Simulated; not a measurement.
# O8Sr4Sc2, r2SCAN: a self-consistent calculation at fixed positions

Program: an electronic-structure code (development build), plane waves with its own PAW datasets. The cell is a known structure type with other elements put in, at an estimated volume. It was generated, and needn't be a real material.

## Input

Lengths are in Å, energies in eV and positions fractional. Keys for the starting density, mixing and convergence are left out.

```yaml
crystal:
  lattice:
    - [5.977324, 0.0, 0.0]
    - [0.0, 10.034888, 0.0]
    - [0.0, 0.0, 3.503758]
  atoms:
    - { symbol: O, position: [0.355, 0.3089, 0.0] }
    - { symbol: O, position: [0.645, 0.6911, 0.0] }
    - { symbol: O, position: [0.855, 0.1911, 0.0] }
    - { symbol: O, position: [0.145, 0.8089, 0.0] }
    - { symbol: Sr, position: [0.0643, 0.32083, 0.5] }
    - { symbol: Sr, position: [0.9357, 0.67917, 0.5] }
    - { symbol: Sr, position: [0.5643, 0.17917, 0.5] }
    - { symbol: Sr, position: [0.4357, 0.82083, 0.5] }
    - { symbol: Sc, position: [0.0, 0.0, 0.0] }
    - { symbol: Sc, position: [0.5, 0.5, 0.0] }
    - { symbol: O, position: [0.2291, 0.0469, 0.5] }
    - { symbol: O, position: [0.7709, 0.9531, 0.5] }
    - { symbol: O, position: [0.7291, 0.4531, 0.5] }
    - { symbol: O, position: [0.2709, 0.5469, 0.5] }
kpoints:
  mp_grid: { grid: [3, 2, 5], shift: [0.0, 0.5, 0.0] }
magnetization:
  spin_polarized: false
scf:
  occupations: { method: fermi_dirac }
  lower_state_search: "off"
hamiltonian:
  pseudopotentials: { kind: paw }
  xc: r2scan
basis:
  ecutwfc: 500
```

## Result

- Free energy: -23070.6797 eV per cell, -1647.9057 eV per atom (its zero depends on the PAW datasets)
- Energy extrapolated to zero smearing: -23070.4769 eV per cell
- Valence electrons: 110
- k-points at the start of the run: 6
- Spin: not polarised

Electrons near each atom are the smooth valence density's integral over a sphere (radii in Å: O 0.95, Sr 1.40, Sc 1.40). The spheres may overlap, only waves up to 11 Å⁻¹ are summed, and the values aren't ionic charges.

| Atom | Electrons |
|---|---|
| O 1 | 5.67 |
| O 2 | 5.67 |
| O 3 | 5.67 |
| O 4 | 5.67 |
| Sr 5 | 8.18 |
| Sr 6 | 8.18 |
| Sr 7 | 8.18 |
| Sr 8 | 8.18 |
| Sc 9 | 9.65 |
| Sc 10 | 9.65 |
| O 11 | 5.62 |
| O 12 | 5.62 |
| O 13 | 5.62 |
| O 14 | 5.62 |

Long-wave Fourier components of the smooth valence density, as its integral over the cell times exp(-iG·r), in electrons:

| h k l | d, Å | Re | Im |
|---|---|---|---|
| 1 1 0 | 5.135 | 13.6 | 0.00 |
| 1 -1 0 | 5.135 | 13.6 | 0.00 |
| 0 2 0 | 5.017 | 0.85 | 0.00 |
| 1 2 0 | 3.843 | 7.03 | 0.00 |
| 1 -2 0 | 3.843 | -7.03 | 0.00 |
| 0 0 1 | 3.504 | -8.17 | 0.00 |
| 2 0 0 | 2.989 | 3.08 | 0.00 |
| 1 3 0 | 2.919 | 20.0 | 0.00 |
| 1 -3 0 | 2.919 | 20.0 | 0.00 |
| 1 1 1 | 2.894 | 21.1 | 0.00 |
| 1 1 -1 | 2.894 | 21.1 | 0.00 |
| 1 -1 1 | 2.894 | 21.1 | 0.00 |
| 1 -1 -1 | 2.894 | 21.1 | 0.00 |
| 0 2 1 | 2.873 | -4.73 | 0.00 |

This state isn't known to be the ground state.
